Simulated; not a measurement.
# Na2Al2H8, PBE: a self-consistent calculation at fixed positions

Program: an electronic-structure code (development build), plane waves with its own PAW datasets. The cell is strained, with displaced atoms. It was generated, and needn't be a real material.

## Input

Lengths are in Å, energies in eV and positions fractional. Keys for the starting density, mixing and convergence are left out.

```yaml
crystal:
  lattice:
    - [-0.082145, 4.737709, -0.038582]
    - [4.683849, -0.082145, 0.050809]
    - [2.245309, 2.369959, -5.33152]
  atoms:
    - { symbol: Na, position: [0.380466, 0.129226, 0.755463] }
    - { symbol: Na, position: [0.630334, 0.867172, 0.263753] }
    - { symbol: Al, position: [0.851348, 0.619023, 0.767614] }
    - { symbol: Al, position: [0.132025, 0.398684, 0.248458] }
    - { symbol: H, position: [0.629013, 0.28149, 0.923659] }
    - { symbol: H, position: [0.829137, 0.410346, 0.407716] }
    - { symbol: H, position: [0.93378, 0.76342, 0.922868] }
    - { symbol: H, position: [0.243651, 0.131659, 0.427718] }
    - { symbol: H, position: [0.37554, 0.73698, 0.053504] }
    - { symbol: H, position: [0.198725, 0.542813, 0.598273] }
    - { symbol: H, position: [0.01282, 0.229815, 0.084021] }
    - { symbol: H, position: [0.69834, 0.902089, 0.57777] }
kpoints:
  mp_grid: { grid: [4, 4, 4], shift: [0.0, 0.5, 0.5] }
magnetization:
  spin_polarized: false
scf:
  occupations: { method: methfessel_paxton, width: 0.0117 }
  lower_state_search: "off"
hamiltonian:
  pseudopotentials: { kind: paw }
  xc: pbe
basis:
  ecutwfc: 420
```

## Result

- Free energy: -4175.2707 eV per cell, -347.9392 eV per atom (its zero depends on the PAW datasets)
- Energy extrapolated to zero smearing: -4175.2707 eV per cell
- Valence electrons: 32
- k-points at the start of the run: 32
- Spin: not polarised

Electrons near each atom are the smooth valence density's integral over a sphere (radii in Å: Na 1.40, Al 1.40, H 0.66). The spheres may overlap, only waves up to 11 Å⁻¹ are summed, and the values aren't ionic charges.

| Atom | Electrons |
|---|---|
| Na 1 | 8.38 |
| Na 2 | 8.34 |
| Al 3 | 2.45 |
| Al 4 | 2.63 |
| H 5 | 0.72 |
| H 6 | 0.79 |
| H 7 | 0.75 |
| H 8 | 0.70 |
| H 9 | 0.70 |
| H 10 | 0.69 |
| H 11 | 0.69 |
| H 12 | 0.67 |

Long-wave Fourier components of the smooth valence density, as the integral over the cell of the density times exp(-iG·r), in electrons:

| h k l | d, Å | Re | Im |
|---|---|---|---|
| 0 0 1 | 5.336 | -0.08 | 0.16 |
| 1 0 1 | 4.353 | 8.37 | -1.10 |
| 0 1 0 | 4.320 | 7.88 | -0.19 |
| 1 0 0 | 4.304 | -7.98 | 0.65 |
| 0 1 1 | 4.254 | 7.93 | -0.02 |
| 1 -1 0 | 3.388 | -0.24 | 0.57 |
| 1 1 1 | 3.273 | -0.50 | -0.11 |
| 1 -1 1 | 2.895 | 13.7 | -1.69 |
| 1 0 2 | 2.866 | 7.03 | -1.12 |
| 0 1 -1 | 2.861 | -8.27 | -0.25 |
| 1 -1 -1 | 2.827 | -13.9 | -0.71 |
| 1 0 -1 | 2.823 | -7.88 | 0.42 |
| 0 1 2 | 2.804 | -7.52 | 0.83 |
| 1 1 0 | 2.795 | -13.7 | 0.01 |

This state isn't known to be the ground state.
